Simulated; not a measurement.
# NbCrF6, PBE +U: a self-consistent calculation at fixed positions

Program: an electronic-structure code (development build), plane waves with its own PAW datasets. The cell is a slab in vacuum. It was generated, and needn't be a real material.

## Input

Lengths are in Å, energies in eV and positions fractional. Keys for the starting density, mixing and convergence are left out.

```yaml
crystal:
  lattice:
    - [5.624806, 0.0, 0.0]
    - [2.779334, -5.097824, 0.0]
    - [0.0, 0.0, 20.56840664]
  atoms:
    - { symbol: Nb, position: [0.752934, 0.650887, 0.58674485], spin: 1.0 }
    - { symbol: Cr, position: [0.378815, 0.339923, 0.47557246], spin: -3.0 }
    - { symbol: F, position: [0.220617, 0.174509, 0.42135565], spin: 0.0 }
    - { symbol: F, position: [0.064479, 0.485394, 0.53566064], spin: 0.0 }
    - { symbol: F, position: [0.587824, 0.496361, 0.53467762], spin: 0.0 }
    - { symbol: F, position: [0.733022, 0.173859, 0.42018989], spin: 0.0 }
    - { symbol: F, position: [0.179884, 0.7475, 0.41325515], spin: 0.0 }
    - { symbol: F, position: [0.593493, 0.938602, 0.54301915], spin: 0.0 }
kpoints:
  mp_grid: { grid: [4, 4, 1], shift: [0.0, 0.0, 0.0] }
magnetization:
  spin_polarized: true
scf:
  occupations: { method: fermi_dirac }
hamiltonian:
  pseudopotentials: { kind: paw }
  xc: pbe
  hubbard:
    projectors: all-electron-ortho-atomic
    sites:
      - { species: Cr, l: d, u_eff: 5.41 }
      - { species: Nb, l: d, u_eff: 3.37 }
efield:
  axis: 3
  dipole_correction: true
basis:
  ecutwfc: 420
```

## Result

- Free energy: -12769.5445 eV per cell, -1596.1931 eV per atom (its zero depends on the PAW datasets)
- Energy extrapolated to zero smearing: -12769.4612 eV per cell
- Valence electrons: 69
- k-points at the start of the run: 10
- Spin: collinear
- Total spin moment of the cell: about -0.1 μB

Electrons near each atom are the smooth valence density's integral over a sphere (radii in Å: Nb 1.40, Cr 1.40, F 0.96). The spheres may overlap, only waves up to 11 Å⁻¹ are summed, and the values aren't ionic charges. The spin moments are the program's own, from other spheres that don't overlap.

| Atom | Electrons | Spin moment, μB |
|---|---|---|
| Nb 1 | 12.26 | 0.63 |
| Cr 2 | 13.01 | -2.86 |
| F 3 | 6.57 | 0.22 |
| F 4 | 6.82 | 0.04 |
| F 5 | 6.77 | 0.04 |
| F 6 | 6.52 | 0.32 |
| F 7 | 6.41 | 0.56 |
| F 8 | 6.85 | 0.01 |

Long-wave Fourier components of the smooth valence density, as its integral over the cell times exp(-iG·r), in electrons:

| h k l | d, Å | Re | Im |
|---|---|---|---|
| 0 0 1 | 20.568 | -63.0 | -1.15 |
| 0 0 2 | 10.284 | 47.1 | 1.99 |
| 0 0 3 | 6.856 | -26.2 | -1.87 |
| 0 0 4 | 5.142 | 6.17 | 0.18 |
| 0 1 0 | 5.098 | -13.0 | -5.20 |
| 0 1 1 | 4.948 | 4.39 | -0.22 |
| 0 1 -1 | 4.948 | 20.8 | 11.9 |
| 1 0 0 | 4.939 | -9.84 | 0.41 |
| 1 1 0 | 4.912 | -10.9 | 8.20 |
| 1 0 1 | 4.802 | -0.22 | -1.37 |
| 1 0 -1 | 4.802 | 20.1 | 1.95 |
| 1 1 1 | 4.777 | 15.9 | -17.1 |
| 1 1 -1 | 4.777 | 4.61 | 0.25 |
| 0 1 2 | 4.567 | 2.88 | 2.90 |

This state isn't known to be the ground state.
